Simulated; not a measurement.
# PbF6Ni, revPBE +U: a self-consistent calculation at fixed positions

Program: an electronic-structure code (development build), plane waves with its own PAW datasets. The cell is a known structure type with other elements put in, at an estimated volume. It was generated, and needn't be a real material.

## Input

Lengths are in Å, energies in eV and positions fractional. Keys for the starting density, mixing and convergence are left out.

```yaml
crystal:
  lattice:
    - [2.61193, 4.523993, 0.0]
    - [-2.61193, 4.523993, 0.0]
    - [0.0, -3.015992, 4.729217]
  atoms:
    - { symbol: Pb, position: [0.5, 0.5, 0.5] }
    - { symbol: F, position: [0.239, 0.619, 0.76] }
    - { symbol: F, position: [0.902, 0.239, 0.76] }
    - { symbol: F, position: [0.619, 0.902, 0.76] }
    - { symbol: F, position: [0.761, 0.381, 0.24] }
    - { symbol: F, position: [0.098, 0.761, 0.24] }
    - { symbol: F, position: [0.381, 0.098, 0.24] }
    - { symbol: Ni, position: [0.0, 0.0, 0.0], spin: 2.0 }
kpoints:
  mp_grid: { grid: [4, 4, 4], shift: [0.0, 0.0, 0.5] }
magnetization:
  spin_polarized: true
scf:
  occupations: { method: fermi_dirac, width: 0.1452 }
hamiltonian:
  pseudopotentials: { kind: paw }
  xc: revpbe
  hubbard:
    projectors: all-electron-ortho-atomic
    sites: [{ species: Ni, l: d, u: 7.7, j: 0.41 }]
    double_counting: amf
basis:
  ecutwfc: 420
```

## Result

- Free energy: -22621.8719 eV per cell, -2827.7340 eV per atom (its zero depends on the PAW datasets)
- Energy extrapolated to zero smearing: -22621.8708 eV per cell
- Valence electrons: 74
- k-points at the start of the run: 32 (the crystal's symmetry wasn't imposed)
- Spin: collinear, with every site's spin moment under 0.01 μB

Electrons near each atom are the smooth valence density's integral over a sphere (radii in Å: Pb 1.40, F 0.96, Ni 1.38). The spheres may overlap, only waves up to 11 Å⁻¹ are summed, and the values aren't ionic charges.

| Atom | Electrons |
|---|---|
| Pb 1 | 12.01 |
| F 2 | 6.70 |
| F 3 | 6.70 |
| F 4 | 6.70 |
| F 5 | 6.70 |
| F 6 | 6.70 |
| F 7 | 6.70 |
| Ni 8 | 17.63 |

Eigenvalues of the Hubbard occupation matrices (spin up; spin down):

- Ni 8 3d: 0.06 0.98 1.00 1.00 1.00; 0.07 0.98 1.00 1.00 1.00

Long-wave Fourier components of the smooth valence density, as its integral over the cell times exp(-iG·r), in electrons:

| h k l | d, Å | Re | Im |
|---|---|---|---|
| 0 0 1 | 4.729 | 7.74 | 0.00 |
| 0 1 0 | 4.310 | 7.38 | 0.00 |
| 1 0 0 | 4.310 | 7.38 | 0.00 |
| 1 1 -1 | 4.310 | 7.38 | 0.00 |
| 1 1 0 | 3.814 | 26.7 | 0.00 |
| 0 1 -1 | 3.814 | 26.7 | 0.00 |
| 1 0 -1 | 3.814 | 26.7 | 0.00 |
| 0 1 1 | 2.791 | 17.1 | 0.00 |
| 1 0 1 | 2.791 | 17.1 | 0.00 |
| 1 1 -2 | 2.791 | 17.1 | 0.00 |
| 1 -1 0 | 2.612 | 4.26 | 0.00 |
| 1 2 -1 | 2.612 | 4.26 | 0.00 |
| 2 1 -1 | 2.612 | 4.26 | 0.00 |
| 1 1 1 | 2.404 | 4.96 | 0.00 |

This state isn't known to be the ground state.
